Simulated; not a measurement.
# Bi4La2Au2, r2SCAN: a self-consistent calculation at fixed positions

Program: an electronic-structure code (development build), plane waves with its own PAW datasets. The cell is a known structure type with other elements put in, then strained and with its atoms displaced. It was generated, and needn't be a real material.

## Input

Lengths are in Å, energies in eV and positions fractional. Keys for the starting density, mixing and convergence are left out.

```yaml
crystal:
  lattice:
    - [4.808787, -0.033984, 0.068974]
    - [-0.033984, 4.686197, -0.033444]
    - [0.147766, -0.071648, 10.16457]
  atoms:
    - { symbol: Bi, position: [0.190087, 0.210181, 0.827029] }
    - { symbol: Bi, position: [0.7101, 0.661258, 0.17133] }
    - { symbol: La, position: [0.787219, 0.794149, 0.748519] }
    - { symbol: La, position: [0.267881, 0.254045, 0.239233] }
    - { symbol: Bi, position: [0.770681, 0.212071, 0.486108] }
    - { symbol: Bi, position: [0.253355, 0.733943, 0.494582] }
    - { symbol: Au, position: [0.740778, 0.261611, 0.991316] }
    - { symbol: Au, position: [0.211719, 0.714243, 0.998598] }
kpoints:
  mp_grid: { grid: [4, 4, 2], shift: [0.5, 0.0, 0.0] }
magnetization:
  spin_polarized: false
scf:
  occupations: { method: methfessel_paxton, width: 0.1881 }
  lower_state_search: "off"
hamiltonian:
  pseudopotentials: { kind: paw }
  xc: r2scan
basis:
  ecutwfc: 500
```

## Result

- Free energy: -88504.5735 eV per cell, -11063.0717 eV per atom (its zero depends on the PAW datasets)
- Energy extrapolated to zero smearing: -88504.5733 eV per cell
- Valence electrons: 120
- k-points at the start of the run: 16
- Spin: not polarised

Electrons near each atom are the smooth valence density's integral over a sphere (radii in Å: Bi 1.40, La 1.40, Au 1.40). The spheres may overlap, only waves up to 11 Å⁻¹ are summed, and the values aren't ionic charges.

| Atom | Electrons |
|---|---|
| Bi 1 | 13.03 |
| Bi 2 | 13.04 |
| La 3 | 8.22 |
| La 4 | 8.21 |
| Bi 5 | 12.87 |
| Bi 6 | 12.87 |
| Au 7 | 17.97 |
| Au 8 | 17.86 |

Long-wave Fourier components of the smooth valence density, as its integral over the cell times exp(-iG·r), in electrons:

| h k l | d, Å | Re | Im |
|---|---|---|---|
| 0 0 1 | 10.161 | 22.0 | -0.47 |
| 0 0 2 | 5.080 | 27.2 | 3.57 |
| 1 0 0 | 4.807 | 6.27 | 0.61 |
| 0 1 0 | 4.686 | -4.48 | -1.70 |
| 1 0 1 | 4.394 | 7.40 | 8.39 |
| 1 0 -1 | 4.298 | -3.38 | -7.63 |
| 0 1 -1 | 4.277 | -12.2 | -10.6 |
| 0 1 1 | 4.233 | -2.31 | 7.39 |
| 1 0 2 | 3.543 | 13.9 | 5.09 |
| 0 1 -2 | 3.468 | -17.8 | -5.00 |
| 1 0 -2 | 3.443 | -9.47 | -4.77 |
| 0 1 2 | 3.421 | 12.6 | 6.96 |
| 0 0 3 | 3.387 | -10.3 | -1.10 |
| 1 -1 0 | 3.379 | -16.1 | 0.64 |

This state isn't known to be the ground state.
